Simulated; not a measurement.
# Pd2, PBE: a self-consistent calculation at fixed positions

Program: an electronic-structure code (development build), plane waves with its own PAW datasets. The system is an isolated atom, molecule or cluster in a periodic box.

## Input

Lengths are in Å, energies in eV and positions fractional. Keys for the starting density, mixing and convergence are left out.

```yaml
crystal:
  lattice:
    - [12.189271, 0.0, 0.0]
    - [0.0, 10.912862, 0.0]
    - [0.0, 0.0, 11.835178]
  atoms:
    - { symbol: Pd, position: [0.112627, 0.317805, 0.253854] }
    - { symbol: Pd, position: [0.942145, 0.080893, 0.258509] }
kpoints:
  mp_grid: { grid: [1, 1, 1], shift: [0.0, 0.0, 0.0] }
magnetization:
  spin_polarized: false
scf:
  occupations: { method: fermi_dirac }
  lower_state_search: "off"
hamiltonian:
  pseudopotentials: { kind: paw }
  xc: pbe
basis:
  ecutwfc: 420
```

## Result

- Free energy: -13938.9190 eV per cell, -6969.4595 eV per atom (its zero depends on the PAW datasets)
- Energy extrapolated to zero smearing: -13938.7854 eV per cell
- Valence electrons: 36
- k-points at the start of the run: 1
- Spin: not polarised

Electrons near each atom are the smooth valence density's integral over a sphere (radii in Å: Pd 1.40). The spheres may overlap, only waves up to 11 Å⁻¹ are summed, and the values aren't ionic charges.

| Atom | Electrons |
|---|---|
| Pd 1 | 16.91 |
| Pd 2 | 16.91 |

Long-wave Fourier components of the smooth valence density, as its integral over the cell times exp(-iG·r), in electrons:

| h k l | d, Å | Re | Im |
|---|---|---|---|
| 1 0 0 | 12.189 | 29.6 | -5.15 |
| 0 0 1 | 11.835 | -1.35 | -34.9 |
| 0 1 0 | 10.913 | 8.00 | -24.3 |
| 1 0 1 | 8.491 | -6.16 | -28.8 |
| 1 0 -1 | 8.491 | 3.84 | 28.7 |
| 1 1 0 | 8.130 | 1.43 | -9.69 |
| 1 -1 0 | 8.130 | 15.5 | 29.1 |
| 0 1 1 | 8.023 | -24.2 | -6.93 |
| 0 1 -1 | 8.023 | 22.9 | 8.56 |
| 1 1 1 | 6.702 | -9.90 | -1.07 |
| 1 1 -1 | 6.702 | 8.89 | 1.66 |
| 1 -1 1 | 6.702 | 27.6 | -16.1 |
| 1 -1 -1 | 6.702 | -28.9 | 14.0 |
| 2 0 0 | 6.095 | 14.6 | -5.22 |

This state isn't known to be the ground state.
